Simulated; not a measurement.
# Sn3F3Ga, a composed functional: a self-consistent calculation at fixed positions

Program: an electronic-structure code (development build), plane waves with its own PAW datasets. The cell is a known structure type with other elements put in, at an estimated volume. It was generated, and needn't be a real material.

## Input

Lengths are in Å, energies in eV and positions fractional. Keys for the starting density, mixing and convergence are left out.

```yaml
crystal:
  lattice:
    - [5.139852, 0.0, 0.0]
    - [0.0, 5.139852, 0.0]
    - [0.0, 0.0, 5.139852]
  atoms:
    - { symbol: Sn, position: [0.5, 0.5, 0.0] }
    - { symbol: Sn, position: [0.0, 0.5, 0.5] }
    - { symbol: Sn, position: [0.5, 0.0, 0.5] }
    - { symbol: F, position: [0.5, 0.0, 0.0] }
    - { symbol: F, position: [0.0, 0.5, 0.0] }
    - { symbol: F, position: [0.0, 0.0, 0.5] }
    - { symbol: Ga, position: [0.5, 0.5, 0.5] }
kpoints:
  mp_grid: { grid: [4, 4, 4], shift: [0.0, 0.0, 0.0] }
magnetization:
  spin_polarized: false
scf:
  occupations: { method: fermi_dirac }
  lower_state_search: "off"
hamiltonian:
  pseudopotentials: { kind: paw }
  xc: { exchange: { b88: 0.44, pbe: 0.56 }, correlation: lyp }
basis:
  ecutwfc: 420
```

## Result

- Free energy: -24304.3640 eV per cell, -3472.0520 eV per atom (its zero depends on the PAW datasets)
- Energy extrapolated to zero smearing: -24304.3040 eV per cell
- Valence electrons: 76
- k-points at the start of the run: 10
- Spin: not polarised

Electrons near each atom are the smooth valence density's integral over a sphere (radii in Å: Sn 1.40, F 0.96, Ga 1.40). The spheres may overlap, only waves up to 11 Å⁻¹ are summed, and the values aren't ionic charges.

| Atom | Electrons |
|---|---|
| Sn 1 | 12.19 |
| Sn 2 | 12.19 |
| Sn 3 | 12.19 |
| F 4 | 6.64 |
| F 5 | 6.64 |
| F 6 | 6.64 |
| Ga 7 | 12.58 |

Long-wave Fourier components of the smooth valence density, as its integral over the cell times exp(-iG·r), in electrons:

| h k l | d, Å | Re | Im |
|---|---|---|---|
| 0 0 1 | 5.140 | -16.0 | 0.00 |
| 0 1 0 | 5.140 | -16.0 | 0.00 |
| 1 0 0 | 5.140 | -16.0 | 0.00 |
| 0 1 1 | 3.634 | -5.11 | 0.00 |
| 0 1 -1 | 3.634 | -5.11 | 0.00 |
| 1 0 1 | 3.634 | -5.11 | 0.00 |
| 1 0 -1 | 3.634 | -5.11 | 0.00 |
| 1 1 0 | 3.634 | -5.11 | 0.00 |
| 1 -1 0 | 3.634 | -5.11 | 0.00 |
| 1 1 1 | 2.967 | -1.27 | 0.00 |
| 1 1 -1 | 2.967 | -1.27 | 0.00 |
| 1 -1 1 | 2.967 | -1.27 | 0.00 |
| 1 -1 -1 | 2.967 | -1.27 | 0.00 |
| 0 0 2 | 2.570 | 44.5 | 0.00 |

This state isn't known to be the ground state.
